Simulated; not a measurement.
# ZnAgP3, r2SCAN: a self-consistent calculation at fixed positions

Program: an electronic-structure code (development build), plane waves with its own PAW datasets. The cell is a known structure type with other elements put in, then strained and with its atoms displaced. It was generated, and needn't be a real material.

## Input

Lengths are in Å, energies in eV and positions fractional. Keys for the starting density, mixing and convergence are left out.

```yaml
crystal:
  lattice:
    - [4.275716, -0.010024, 0.031179]
    - [-0.010024, 4.276215, -0.012591]
    - [0.031179, -0.012591, 4.256943]
  atoms:
    - { symbol: Zn, position: [0.507018, 0.531873, 0.518569] }
    - { symbol: Ag, position: [0.985405, 0.011517, 0.976432] }
    - { symbol: P, position: [0.52086, 0.511449, 0.015635] }
    - { symbol: P, position: [0.988829, 0.473138, 0.462] }
    - { symbol: P, position: [0.501383, 0.040422, 0.483399] }
kpoints:
  mp_grid: { grid: [4, 4, 4], shift: [0.0, 0.0, 0.0] }
magnetization:
  spin_polarized: false
scf:
  occupations: { method: fermi_dirac, width: 0.0301 }
  lower_state_search: "off"
hamiltonian:
  pseudopotentials: { kind: paw }
  xc: r2scan
basis:
  ecutwfc: 500
```

## Result

- Free energy: -13200.5505 eV per cell, -2640.1101 eV per atom (its zero depends on the PAW datasets)
- Energy extrapolated to zero smearing: -13200.5467 eV per cell
- Valence electrons: 46
- k-points at the start of the run: 36
- Spin: not polarised

Electrons near each atom are the smooth valence density's integral over a sphere (radii in Å: Zn 1.40, Ag 1.40, P 1.39). The spheres may overlap, only waves up to 11 Å⁻¹ are summed, and the values aren't ionic charges.

| Atom | Electrons |
|---|---|
| Zn 1 | 12.96 |
| Ag 2 | 17.93 |
| P 3 | 4.68 |
| P 4 | 4.66 |
| P 5 | 4.67 |

Long-wave Fourier components of the smooth valence density, as its integral over the cell times exp(-iG·r), in electrons:

| h k l | d, Å | Re | Im |
|---|---|---|---|
| 0 1 0 | 4.276 | 2.58 | -0.22 |
| 1 0 0 | 4.275 | 2.44 | 2.48 |
| 0 0 1 | 4.256 | 2.46 | 2.06 |
| 1 0 1 | 3.039 | 19.1 | 1.69 |
| 1 -1 0 | 3.030 | 19.2 | 3.05 |
| 0 1 -1 | 3.026 | 19.2 | -3.03 |
| 1 1 0 | 3.016 | 19.2 | -2.13 |
| 0 1 1 | 3.008 | 18.8 | -0.41 |
| 1 0 -1 | 2.995 | 19.3 | 0.07 |
| 1 -1 1 | 2.486 | 5.75 | 3.38 |
| 1 1 1 | 2.468 | 6.38 | 4.45 |
| 1 1 -1 | 2.454 | 6.06 | -0.86 |
| 1 -1 -1 | 2.452 | 6.31 | -1.97 |
| 0 2 0 | 2.138 | 16.7 | -4.12 |

This state isn't known to be the ground state.
